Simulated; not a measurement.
# Ge2BLi4, r2SCAN: a self-consistent calculation at fixed positions

Program: an electronic-structure code (development build), plane waves with its own PAW datasets. The cell matches entry 2020535 of the Crystallography Open Database, at 1.025 times its volume per atom.

## Input

Lengths are in Å, energies in eV and positions fractional. Keys for the starting density, mixing and convergence are left out.

```yaml
crystal:
  lattice:
    - [4.497639, 0.0, 0.0]
    - [-2.24882, 3.895077, 0.0]
    - [-2.24882, 1.298359, 6.157691]
  atoms:
    - { symbol: Ge, position: [0.40695, 0.59305, 0.22085] }
    - { symbol: Ge, position: [0.26645, 0.73355, 0.79935] }
    - { symbol: B, position: [0.1244, 0.8756, 0.3732] }
    - { symbol: Li, position: [0.836, 0.164, 0.508] }
    - { symbol: Li, position: [0.7006, 0.2994, 0.1018] }
    - { symbol: Li, position: [0.9967, 0.0033, 0.9901] }
    - { symbol: Li, position: [0.541, 0.459, 0.623] }
kpoints:
  mp_grid: { grid: [5, 5, 3], shift: [0.0, 0.0, 0.0] }
magnetization:
  spin_polarized: false
scf:
  occupations: { method: gaussian, width: 0.0444 }
  lower_state_search: "off"
hamiltonian:
  pseudopotentials: { kind: paw }
  xc: r2scan
basis:
  ecutwfc: 500
```

## Result

- Free energy: -9581.7561 eV per cell, -1368.8223 eV per atom (its zero depends on the PAW datasets)
- Energy extrapolated to zero smearing: -9581.7534 eV per cell
- Valence electrons: 43
- k-points at the start of the run: 24
- Spin: not polarised

Electrons near each atom are the smooth valence density's integral over a sphere (radii in Å: Ge 1.40, B 1.15, Li 1.40). The spheres may overlap, only waves up to 11 Å⁻¹ are summed, and the values aren't ionic charges.

| Atom | Electrons |
|---|---|
| Ge 1 | 12.85 |
| Ge 2 | 12.85 |
| B 3 | 2.20 |
| Li 4 | 2.59 |
| Li 5 | 2.69 |
| Li 6 | 2.75 |
| Li 7 | 2.71 |

Long-wave Fourier components of the smooth valence density, as its integral over the cell times exp(-iG·r), in electrons:

| h k l | d, Å | Re | Im |
|---|---|---|---|
| 0 0 1 | 6.158 | 4.66 | -1.53 |
| 0 1 0 | 3.811 | -8.42 | 13.9 |
| 1 0 0 | 3.811 | -8.42 | -13.9 |
| 1 -1 -1 | 3.811 | -8.42 | 13.9 |
| 0 1 1 | 3.589 | -5.02 | 9.94 |
| 1 -1 0 | 3.589 | -5.01 | 9.94 |
| 1 0 -1 | 3.589 | -5.02 | -9.94 |
| 0 0 2 | 3.079 | -13.0 | 0.07 |
| 0 1 -1 | 2.978 | 3.22 | -1.82 |
| 1 0 1 | 2.978 | 3.22 | 1.82 |
| 1 -1 -2 | 2.978 | 3.20 | -1.83 |
| 0 1 2 | 2.681 | 3.87 | -8.77 |
| 1 -1 1 | 2.681 | 3.88 | -8.75 |
| 1 0 -2 | 2.681 | 3.87 | 8.77 |

This state isn't known to be the ground state.
